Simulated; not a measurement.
# Ce4Pd4Pb2, PBE: a self-consistent calculation at fixed positions

Program: an electronic-structure code (development build), plane waves with its own PAW datasets. The cell is disordered. It was generated, and needn't be a real material.

## Input

Lengths are in Å, energies in eV and positions fractional. Keys for the starting density, mixing and convergence are left out.

```yaml
crystal:
  lattice:
    - [6.393614, 0.52199, 1.708777]
    - [0.070433, 7.399427, 0.141356]
    - [0.281119, 0.210543, 5.594009]
  atoms:
    - { symbol: Ce, position: [0.99316, 0.732818, 0.688507] }
    - { symbol: Ce, position: [0.233045, 0.281455, 0.85978] }
    - { symbol: Ce, position: [0.51006, 0.689586, 0.631293] }
    - { symbol: Ce, position: [0.713548, 0.198113, 0.009729] }
    - { symbol: Pd, position: [0.633144, 0.074713, 0.548433] }
    - { symbol: Pd, position: [0.982277, 0.57695, 0.206834] }
    - { symbol: Pd, position: [0.305648, 0.404893, 0.32471] }
    - { symbol: Pd, position: [0.624091, 0.599022, 0.096672] }
    - { symbol: Pb, position: [0.357016, 0.939616, 0.132881] }
    - { symbol: Pb, position: [0.041711, 0.124924, 0.490428] }
kpoints:
  mp_grid: { grid: [3, 3, 4], shift: [0.0, 0.5, 0.5] }
magnetization:
  spin_polarized: false
scf:
  occupations: { method: fermi_dirac }
  lower_state_search: "off"
hamiltonian:
  pseudopotentials: { kind: paw }
  xc: pbe
basis:
  ecutwfc: 420
```

## Result

- Free energy: -78008.2669 eV per cell, -7800.8267 eV per atom (its zero depends on the PAW datasets)
- Energy extrapolated to zero smearing: -78007.7487 eV per cell
- Valence electrons: 148
- k-points at the start of the run: 18
- Spin: not polarised

Electrons near each atom are the smooth valence density's integral over a sphere (radii in Å: Ce 1.40, Pd 1.40, Pb 1.40). The spheres may overlap, only waves up to 11 Å⁻¹ are summed, and the values aren't ionic charges.

| Atom | Electrons |
|---|---|
| Ce 1 | 9.38 |
| Ce 2 | 9.43 |
| Ce 3 | 9.37 |
| Ce 4 | 9.39 |
| Pd 5 | 17.28 |
| Pd 6 | 17.24 |
| Pd 7 | 17.34 |
| Pd 8 | 17.35 |
| Pb 9 | 12.20 |
| Pb 10 | 12.30 |

Long-wave Fourier components of the smooth valence density, as its integral over the cell times exp(-iG·r), in electrons:

| h k l | d, Å | Re | Im |
|---|---|---|---|
| 0 1 0 | 7.366 | -10.5 | -3.69 |
| 1 0 0 | 6.296 | -8.88 | -1.61 |
| 0 0 1 | 5.330 | -3.66 | -21.9 |
| 1 1 0 | 4.984 | -17.0 | 5.55 |
| 1 0 1 | 4.864 | -15.3 | 4.12 |
| 1 -1 0 | 4.609 | 2.97 | 5.64 |
| 0 1 1 | 4.381 | -15.6 | 32.0 |
| 0 1 -1 | 4.258 | -19.1 | -12.6 |
| 1 1 1 | 4.235 | -7.10 | -11.3 |
| 1 -1 1 | 3.903 | -8.57 | -18.0 |
| 0 2 0 | 3.683 | 10.3 | -31.8 |
| 1 0 -1 | 3.567 | 3.01 | 4.14 |
| 1 2 0 | 3.295 | 28.6 | -6.63 |
| 1 1 -1 | 3.242 | 0.61 | -28.8 |

This state isn't known to be the ground state.
